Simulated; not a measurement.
# N2RuNa, PBE: a self-consistent calculation at fixed positions

Program: an electronic-structure code (development build), plane waves with its own PAW datasets. The cell is a known structure type with other elements put in, at an estimated volume. It was generated, and needn't be a real material.

## Input

Lengths are in Å, energies in eV and positions fractional. Keys for the starting density, mixing and convergence are left out.

```yaml
crystal:
  lattice:
    - [0.0, 2.948929, 0.0]
    - [2.747865, -1.474464, 0.0]
    - [-0.729334, 1.474464, -5.398808]
  atoms:
    - { symbol: "N", position: [0.278, 0.761, 0.205] }
    - { symbol: "N", position: [0.722, 0.239, 0.795] }
    - { symbol: Ru, position: [0.0, 0.0, 0.0] }
    - { symbol: Na, position: [0.5, 0.5, 0.5] }
kpoints:
  mp_grid: { grid: [7, 7, 4], shift: [0.0, 0.0, 0.0] }
magnetization:
  spin_polarized: false
scf:
  occupations: { method: fermi_dirac }
  lower_state_search: "off"
hamiltonian:
  pseudopotentials: { kind: paw }
  xc: pbe
basis:
  ecutwfc: 420
```

## Result

- Free energy: -8131.7460 eV per cell, -2032.9365 eV per atom (its zero depends on the PAW datasets)
- Energy extrapolated to zero smearing: -8131.7039 eV per cell
- Valence electrons: 35
- k-points at the start of the run: 99
- Spin: not polarised

Electrons near each atom are the smooth valence density's integral over a sphere (radii in Å: N 1.02, Ru 1.40, Na 1.40). The spheres may overlap, only waves up to 11 Å⁻¹ are summed, and the values aren't ionic charges.

| Atom | Electrons |
|---|---|
| N 1 | 4.85 |
| N 2 | 4.85 |
| Ru 3 | 15.62 |
| Na 4 | 8.59 |

Long-wave Fourier components of the smooth valence density, as its integral over the cell times exp(-iG·r), in electrons:

| h k l | d, Å | Re | Im |
|---|---|---|---|
| 0 0 1 | 5.399 | 7.85 | 0.00 |
| 0 1 0 | 2.723 | 2.72 | 0.00 |
| 0 0 2 | 2.699 | 9.65 | 0.00 |
| 0 1 -1 | 2.574 | 8.85 | 0.00 |
| 1 0 0 | 2.559 | 0.92 | 0.00 |
| 1 -1 1 | 2.559 | 0.92 | 0.00 |
| 1 -1 0 | 2.486 | 8.35 | 0.00 |
| 1 0 1 | 2.486 | 8.35 | 0.00 |
| 0 1 1 | 2.310 | 18.1 | 0.00 |
| 1 -1 2 | 2.171 | 16.4 | 0.00 |
| 1 0 -1 | 2.171 | 16.4 | 0.00 |
| 0 1 -2 | 2.060 | -1.86 | 0.00 |
| 1 -1 -1 | 2.043 | -1.00 | 0.00 |
| 1 0 2 | 2.043 | -1.00 | 0.00 |

This state isn't known to be the ground state.
